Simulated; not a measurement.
# Cs4P6, PBE: a self-consistent calculation at fixed positions

Program: an electronic-structure code (development build), plane waves with its own PAW datasets. The cell is a known structure type with other elements put in, then strained and with its atoms displaced. It was generated, and needn't be a real material.

## Input

Lengths are in Å, energies in eV and positions fractional. Keys for the starting density, mixing and convergence are left out.

```yaml
crystal:
  lattice:
    - [-5.091071, -0.071294, 4.569098]
    - [4.703762, -0.036691, 4.154665]
    - [-0.167402, 7.468819, 4.274217]
  atoms:
    - { symbol: Cs, position: [0.736167, 0.307528, 0.972497] }
    - { symbol: Cs, position: [0.267689, 0.691484, 0.006908] }
    - { symbol: Cs, position: [0.773861, 0.252169, 0.505679] }
    - { symbol: Cs, position: [0.252021, 0.765185, 0.472703] }
    - { symbol: P, position: [0.115543, 0.115952, 0.134354] }
    - { symbol: P, position: [0.293662, 0.277333, 0.855812] }
    - { symbol: P, position: [0.887556, 0.851758, 0.853046] }
    - { symbol: P, position: [0.717626, 0.693371, 0.161828] }
    - { symbol: P, position: [0.850924, 0.871135, 0.312388] }
    - { symbol: P, position: [0.182107, 0.167584, 0.699878] }
kpoints:
  mp_grid: { grid: [3, 3, 3], shift: [0.0, 0.0, 0.5] }
magnetization:
  spin_polarized: false
scf:
  occupations: { method: fermi_dirac }
  lower_state_search: "off"
hamiltonian:
  pseudopotentials: { kind: paw }
  xc: pbe
basis:
  ecutwfc: 420
```

## Result

- Free energy: -27220.3337 eV per cell, -2722.0334 eV per atom (its zero depends on the PAW datasets)
- Energy extrapolated to zero smearing: -27220.3264 eV per cell
- Valence electrons: 66
- k-points at the start of the run: 14
- Spin: not polarised

Electrons near each atom are the smooth valence density's integral over a sphere (radii in Å: Cs 1.40, P 1.39). The spheres may overlap, only waves up to 11 Å⁻¹ are summed, and the values aren't ionic charges.

| Atom | Electrons |
|---|---|
| Cs 1 | 6.73 |
| Cs 2 | 6.73 |
| Cs 3 | 6.71 |
| Cs 4 | 6.70 |
| P 5 | 4.97 |
| P 6 | 4.95 |
| P 7 | 4.47 |
| P 8 | 4.48 |
| P 9 | 4.79 |
| P 10 | 4.78 |

Long-wave Fourier components of the smooth valence density, as its integral over the cell times exp(-iG·r), in electrons:

| h k l | d, Å | Re | Im |
|---|---|---|---|
| 0 0 1 | 7.521 | 7.56 | -0.01 |
| 1 0 0 | 6.244 | 7.81 | -0.47 |
| 1 0 1 | 6.141 | 4.96 | -1.25 |
| 0 1 0 | 5.786 | 3.70 | -0.25 |
| 0 1 1 | 5.731 | 5.48 | -0.77 |
| 1 -1 0 | 4.883 | -1.06 | -1.06 |
| 1 1 1 | 4.349 | -4.54 | -1.02 |
| 1 -1 -1 | 4.106 | 4.44 | -0.98 |
| 1 -1 1 | 4.086 | 7.05 | -0.87 |
| 1 0 -1 | 4.078 | -5.08 | -0.11 |
| 1 0 2 | 3.992 | -4.70 | -0.42 |
| 0 1 -1 | 3.933 | -10.5 | 0.43 |
| 0 1 2 | 3.881 | -7.32 | -0.20 |
| 1 1 0 | 3.804 | 10.4 | -1.04 |

This state isn't known to be the ground state.
